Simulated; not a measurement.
# ThIr5, PBE: a self-consistent calculation at fixed positions

Program: an electronic-structure code (development build), plane waves with its own PAW datasets. The cell is disordered. It was generated, and needn't be a real material.

## Input

Lengths are in Å, energies in eV and positions fractional. Keys for the starting density, mixing and convergence are left out.

```yaml
crystal:
  lattice:
    - [4.949887, 0.478556, 0.476682]
    - [-0.570808, 4.371125, -0.089152]
    - [1.143243, 0.877318, 4.934918]
  atoms:
    - { symbol: Th, position: [0.080895, 0.980687, 0.744574] }
    - { symbol: Ir, position: [0.503402, 0.103542, 0.980366] }
    - { symbol: Ir, position: [0.619992, 0.725646, 0.597914] }
    - { symbol: Ir, position: [0.119035, 0.706424, 0.262814] }
    - { symbol: Ir, position: [0.890244, 0.193309, 0.294523] }
    - { symbol: Ir, position: [0.621482, 0.586119, 0.130187] }
kpoints:
  mp_grid: { grid: [4, 4, 4], shift: [0.0, 0.5, 0.5] }
magnetization:
  spin_polarized: false
scf:
  occupations: { method: fermi_dirac }
  lower_state_search: "off"
hamiltonian:
  pseudopotentials: { kind: paw }
  xc: pbe
basis:
  ecutwfc: 420
```

## Result

- Free energy: -72908.6802 eV per cell, -12151.4467 eV per atom (its zero depends on the PAW datasets)
- Energy extrapolated to zero smearing: -72908.5894 eV per cell
- Valence electrons: 97
- k-points at the start of the run: 32
- Spin: not polarised

Electrons near each atom are the smooth valence density's integral over a sphere (radii in Å: Th 1.40, Ir 1.40). The spheres may overlap, only waves up to 11 Å⁻¹ are summed, and the values aren't ionic charges.

| Atom | Electrons |
|---|---|
| Th 1 | 8.92 |
| Ir 2 | 16.34 |
| Ir 3 | 16.27 |
| Ir 4 | 16.55 |
| Ir 5 | 16.42 |
| Ir 6 | 16.49 |

Long-wave Fourier components of the smooth valence density, as its integral over the cell times exp(-iG·r), in electrons:

| h k l | d, Å | Re | Im |
|---|---|---|---|
| 0 0 1 | 4.808 | 6.60 | -19.5 |
| 1 0 0 | 4.704 | -6.35 | 14.7 |
| 0 1 0 | 4.363 | 5.14 | 12.9 |
| 1 0 1 | 4.123 | -11.3 | -15.5 |
| 0 1 1 | 3.483 | 1.35 | 1.59 |
| 1 -1 0 | 3.334 | 1.36 | -0.26 |
| 1 1 0 | 3.078 | 6.22 | -9.42 |
| 1 1 1 | 3.075 | -1.81 | -8.44 |
| 0 1 -1 | 3.026 | 3.60 | -18.5 |
| 1 -1 1 | 2.924 | -4.40 | -3.26 |
| 1 0 -1 | 2.910 | -13.3 | 9.48 |
| 1 -1 -1 | 2.587 | -6.42 | -21.2 |
| 1 0 2 | 2.508 | -13.7 | 17.4 |
| 2 0 1 | 2.464 | 7.32 | -0.69 |

This state isn't known to be the ground state.
